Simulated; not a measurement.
# Zn6As4, r2SCAN: a self-consistent calculation at fixed positions

Program: an electronic-structure code (development build), plane waves with its own PAW datasets. The cell is a slab in vacuum. It was generated, and needn't be a real material.

## Input

Lengths are in Å, energies in eV and positions fractional. Keys for the starting density, mixing and convergence are left out.

```yaml
crystal:
  lattice:
    - [7.914284, 0.0, 0.0]
    - [3.870041, -6.956515, 0.0]
    - [0.0, 0.0, 18.68254727]
  atoms:
    - { symbol: Zn, position: [0.082188, 0.58516, 0.45650984] }
    - { symbol: Zn, position: [0.25146, 0.750045, 0.54502992] }
    - { symbol: Zn, position: [0.59034, 0.075192, 0.4567901] }
    - { symbol: Zn, position: [0.25578, 0.252633, 0.54271184] }
    - { symbol: Zn, position: [0.755114, 0.242267, 0.54294568] }
    - { symbol: Zn, position: [0.588706, 0.581645, 0.45497008] }
    - { symbol: As, position: [0.923654, 0.413139, 0.49955133] }
    - { symbol: As, position: [0.918708, 0.921426, 0.50005276] }
    - { symbol: As, position: [0.422595, 0.909029, 0.50098134] }
    - { symbol: As, position: [0.417456, 0.415834, 0.49751182] }
kpoints:
  mp_grid: { grid: [3, 3, 1], shift: [0.0, 0.5, 0.0] }
magnetization:
  spin_polarized: false
scf:
  occupations: { method: fermi_dirac }
  lower_state_search: "off"
hamiltonian:
  pseudopotentials: { kind: paw }
  xc: r2scan
efield:
  axis: 3
  dipole_correction: true
basis:
  ecutwfc: 500
```

## Result

- Free energy: -39407.7118 eV per cell, -3940.7712 eV per atom (its zero depends on the PAW datasets)
- Energy extrapolated to zero smearing: -39407.6457 eV per cell
- Valence electrons: 132
- k-points at the start of the run: 5
- Spin: not polarised

Electrons near each atom are the smooth valence density's integral over a sphere (radii in Å: Zn 1.40, As 1.40). The spheres may overlap, only waves up to 11 Å⁻¹ are summed, and the values aren't ionic charges.

| Atom | Electrons |
|---|---|
| Zn 1 | 11.25 |
| Zn 2 | 11.22 |
| Zn 3 | 11.24 |
| Zn 4 | 11.25 |
| Zn 5 | 11.25 |
| Zn 6 | 11.22 |
| As 7 | 14.14 |
| As 8 | 14.14 |
| As 9 | 14.13 |
| As 10 | 14.39 |

Long-wave Fourier components of the smooth valence density, as its integral over the cell times exp(-iG·r), in electrons:

| h k l | d, Å | Re | Im |
|---|---|---|---|
| 0 0 1 | 18.683 | -128 | -0.25 |
| 0 0 2 | 9.341 | 116 | 0.47 |
| 0 1 0 | 6.957 | -8.70 | -5.02 |
| 1 0 0 | 6.916 | -8.92 | -4.78 |
| 1 1 0 | 6.842 | 5.51 | 9.61 |
| 0 1 1 | 6.519 | 12.4 | 7.76 |
| 0 1 -1 | 6.519 | 4.17 | 1.98 |
| 1 0 1 | 6.486 | 13.1 | 7.02 |
| 1 0 -1 | 6.486 | 3.92 | 2.09 |
| 1 1 1 | 6.425 | -2.85 | -4.91 |
| 1 1 -1 | 6.425 | -7.61 | -13.5 |
| 0 0 3 | 6.228 | -98.3 | -0.63 |
| 0 1 2 | 5.579 | -14.8 | -9.85 |
| 0 1 -2 | 5.579 | 0.64 | 1.00 |

This state isn't known to be the ground state.
